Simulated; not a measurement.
# F6In2, r2SCAN0: a self-consistent calculation at fixed positions

Program: an electronic-structure code (development build), plane waves with its own PAW datasets. The cell is a known structure type with other elements put in, at an estimated volume. It was generated, and needn't be a real material.

## Input

Lengths are in Å, energies in eV and positions fractional. Keys for the starting density, mixing and convergence are left out.

```yaml
crystal:
  lattice:
    - [4.933729, 0.0, 0.0]
    - [0.0, 4.933729, 0.0]
    - [0.0, 0.0, 4.933729]
  atoms:
    - { symbol: F, position: [0.25, 0.0, 0.5] }
    - { symbol: F, position: [0.5, 0.75, 0.0] }
    - { symbol: F, position: [0.75, 0.0, 0.5] }
    - { symbol: F, position: [0.5, 0.25, 0.0] }
    - { symbol: F, position: [0.0, 0.5, 0.75] }
    - { symbol: F, position: [0.0, 0.5, 0.25] }
    - { symbol: In, position: [0.0, 0.0, 0.0] }
    - { symbol: In, position: [0.5, 0.5, 0.5] }
kpoints:
  mp_grid: { grid: [2, 2, 2], shift: [0, 0, 0] }
magnetization:
  spin_polarized: false
scf:
  occupations: { method: fermi_dirac, width: 0.1216 }
hamiltonian:
  pseudopotentials: { kind: paw }
  xc: r2scan0
basis:
  ecutwfc: 500
```

## Result

The hybrid ran on the mesh above. Its free energy and density were then corrected to a 4×4×4 mesh, by adding the change that an r2SCAN run showed between the two meshes.

- Free energy: -16073.5395 eV per cell, -2009.1924 eV per atom (its zero depends on the PAW datasets)
- Valence electrons: 68
- k-points at the start of the run: 4
- Spin: not polarised

Electrons near each atom are the smooth valence density's integral over a sphere (radii in Å: F 0.96, In 1.40). The spheres may overlap, only waves up to 11 Å⁻¹ are summed, and the values aren't ionic charges.

| Atom | Electrons |
|---|---|
| F 1 | 6.64 |
| F 2 | 6.64 |
| F 3 | 6.64 |
| F 4 | 6.64 |
| F 5 | 6.64 |
| F 6 | 6.64 |
| In 7 | 10.47 |
| In 8 | 10.47 |

Long-wave Fourier components of the smooth valence density, as its integral over the cell times exp(-iG·r), in electrons:

| h k l | d, Å | Re | Im |
|---|---|---|---|
| 0 1 1 | 3.489 | 4.36 | 0.00 |
| 0 1 -1 | 3.489 | 4.36 | 0.00 |
| 1 0 1 | 3.489 | 4.36 | 0.00 |
| 1 0 -1 | 3.489 | 4.36 | 0.00 |
| 1 1 0 | 3.489 | 4.36 | 0.00 |
| 1 -1 0 | 3.489 | 4.36 | 0.00 |
| 0 0 2 | 2.467 | 22.3 | 0.00 |
| 0 2 0 | 2.467 | 22.3 | 0.00 |
| 2 0 0 | 2.467 | 22.3 | 0.00 |
| 0 1 2 | 2.206 | 17.6 | 0.00 |
| 0 1 -2 | 2.206 | 17.6 | 0.00 |
| 0 2 1 | 2.206 | -17.6 | 0.00 |
| 0 2 -1 | 2.206 | -17.6 | 0.00 |
| 1 0 2 | 2.206 | -17.6 | 0.00 |

This state isn't known to be the ground state.
